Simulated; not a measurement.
# Cd2Ti2Tb, PBE: a self-consistent calculation at fixed positions

Program: an electronic-structure code (development build), plane waves with its own PAW datasets. The cell is a known structure type with other elements put in, then strained and with its atoms displaced. It was generated, and needn't be a real material.

## Input

Lengths are in Å, energies in eV and positions fractional. Keys for the starting density, mixing and convergence are left out.

```yaml
crystal:
  lattice:
    - [2.172704, 3.742735, 0.002844]
    - [-2.130902, 3.718601, 0.016252]
    - [-0.02191, 0.018016, 6.953457]
  atoms:
    - { symbol: Cd, position: [0.285858, 0.379427, 0.626539] }
    - { symbol: Cd, position: [0.634991, 0.655597, 0.391191] }
    - { symbol: Ti, position: [0.289793, 0.388593, 0.276762] }
    - { symbol: Ti, position: [0.645005, 0.733119, 0.734589] }
    - { symbol: Tb, position: [0.945788, 0.994114, 0.98227] }
kpoints:
  mp_grid: { grid: [5, 5, 3], shift: [0.0, 0.0, 0.0] }
magnetization:
  spin_polarized: false
scf:
  occupations: { method: fermi_dirac }
  lower_state_search: "off"
hamiltonian:
  pseudopotentials: { kind: paw }
  xc: pbe
basis:
  ecutwfc: 420
```

## Result

- Free energy: -31441.7847 eV per cell, -6288.3569 eV per atom (its zero depends on the PAW datasets)
- Energy extrapolated to zero smearing: -31441.3257 eV per cell
- Valence electrons: 83
- k-points at the start of the run: 38
- Spin: not polarised

Electrons near each atom are the smooth valence density's integral over a sphere (radii in Å: Cd 1.40, Ti 1.40, Tb 1.40). The spheres may overlap, only waves up to 11 Å⁻¹ are summed, and the values aren't ionic charges.

| Atom | Electrons |
|---|---|
| Cd 1 | 19.20 |
| Cd 2 | 19.18 |
| Ti 3 | 10.99 |
| Ti 4 | 11.11 |
| Tb 5 | 16.95 |

Long-wave Fourier components of the smooth valence density, as its integral over the cell times exp(-iG·r), in electrons:

| h k l | d, Å | Re | Im |
|---|---|---|---|
| 0 0 1 | 6.953 | -13.1 | 3.52 |
| 1 0 0 | 3.746 | -8.07 | -0.41 |
| 1 1 0 | 3.731 | -8.86 | 5.12 |
| 0 1 0 | 3.710 | -13.5 | 5.64 |
| 0 0 2 | 3.477 | -0.26 | 3.69 |
| 1 0 -1 | 3.302 | 19.3 | 4.11 |
| 1 1 1 | 3.294 | 14.6 | 2.09 |
| 1 0 1 | 3.294 | 24.6 | 8.38 |
| 0 1 1 | 3.284 | 28.5 | 2.36 |
| 1 1 -1 | 3.280 | 26.1 | 9.90 |
| 0 1 -1 | 3.262 | 24.9 | -5.79 |
| 1 0 -2 | 2.552 | 31.0 | 8.81 |
| 1 1 2 | 2.550 | 33.5 | 5.22 |
| 0 1 2 | 2.547 | -1.20 | 3.03 |

This state isn't known to be the ground state.
